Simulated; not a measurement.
# BiCuF6Cs2, BLYP: a self-consistent calculation at fixed positions

Program: an electronic-structure code (development build), plane waves with its own PAW datasets. The cell is a known structure type with other elements put in, at an estimated volume. It was generated, and needn't be a real material.

## Input

Lengths are in Å, energies in eV and positions fractional. Keys for the starting density, mixing and convergence are left out.

```yaml
crystal:
  lattice:
    - [0.0, 4.57943667, 4.57943667]
    - [4.57943667, 0.0, 4.57943667]
    - [4.57943667, 4.57943667, 0.0]
  atoms:
    - { symbol: Bi, position: [0.0, 0.0, 0.0] }
    - { symbol: Cu, position: [0.5, 0.5, 0.5] }
    - { symbol: F, position: [0.765, 0.235, 0.235] }
    - { symbol: F, position: [0.235, 0.765, 0.235] }
    - { symbol: F, position: [0.235, 0.765, 0.765] }
    - { symbol: F, position: [0.765, 0.235, 0.765] }
    - { symbol: F, position: [0.235, 0.235, 0.765] }
    - { symbol: F, position: [0.765, 0.765, 0.235] }
    - { symbol: Cs, position: [0.25, 0.25, 0.25] }
    - { symbol: Cs, position: [0.75, 0.75, 0.75] }
kpoints:
  mp_grid: { grid: [4, 4, 4], shift: [0.0, 0.0, 0.0] }
magnetization:
  spin_polarized: false
scf:
  occupations: { method: tetrahedron }
  lower_state_search: "off"
hamiltonian:
  pseudopotentials: { kind: paw }
  xc: blyp
basis:
  ecutwfc: 420
```

## Result

- Free energy: -35308.6629 eV per cell, -3530.8663 eV per atom (its zero depends on the PAW datasets)
- Valence electrons: 94
- k-points at the start of the run: 8
- Spin: not polarised

Electrons near each atom are the smooth valence density's integral over a sphere (radii in Å: Bi 1.40, Cu 1.40, F 0.96, Cs 1.40). The spheres may overlap, only waves up to 11 Å⁻¹ are summed, and the values aren't ionic charges.

| Atom | Electrons |
|---|---|
| Bi 1 | 12.89 |
| Cu 2 | 17.90 |
| F 3 | 6.70 |
| F 4 | 6.70 |
| F 5 | 6.70 |
| F 6 | 6.70 |
| F 7 | 6.70 |
| F 8 | 6.70 |
| Cs 9 | 6.70 |
| Cs 10 | 6.70 |

Long-wave Fourier components of the smooth valence density, as its integral over the cell times exp(-iG·r), in electrons:

| h k l | d, Å | Re | Im |
|---|---|---|---|
| 0 0 1 | 5.288 | -1.90 | 0.00 |
| 0 1 0 | 5.288 | -1.90 | 0.00 |
| 1 0 0 | 5.288 | -1.90 | 0.00 |
| 1 1 1 | 5.288 | -1.90 | 0.00 |
| 0 1 1 | 4.579 | 29.8 | 0.00 |
| 1 0 1 | 4.579 | 29.8 | 0.00 |
| 1 1 0 | 4.579 | 29.8 | 0.00 |
| 1 2 1 | 3.238 | 19.3 | 0.00 |
| 2 1 1 | 3.238 | 19.3 | 0.00 |
| 0 1 -1 | 3.238 | 19.3 | 0.00 |
| 1 0 -1 | 3.238 | 19.3 | 0.00 |
| 1 1 2 | 3.238 | 19.3 | 0.00 |
| 1 -1 0 | 3.238 | 19.3 | 0.00 |
| 0 1 2 | 2.761 | -7.83 | 0.00 |

This state isn't known to be the ground state.
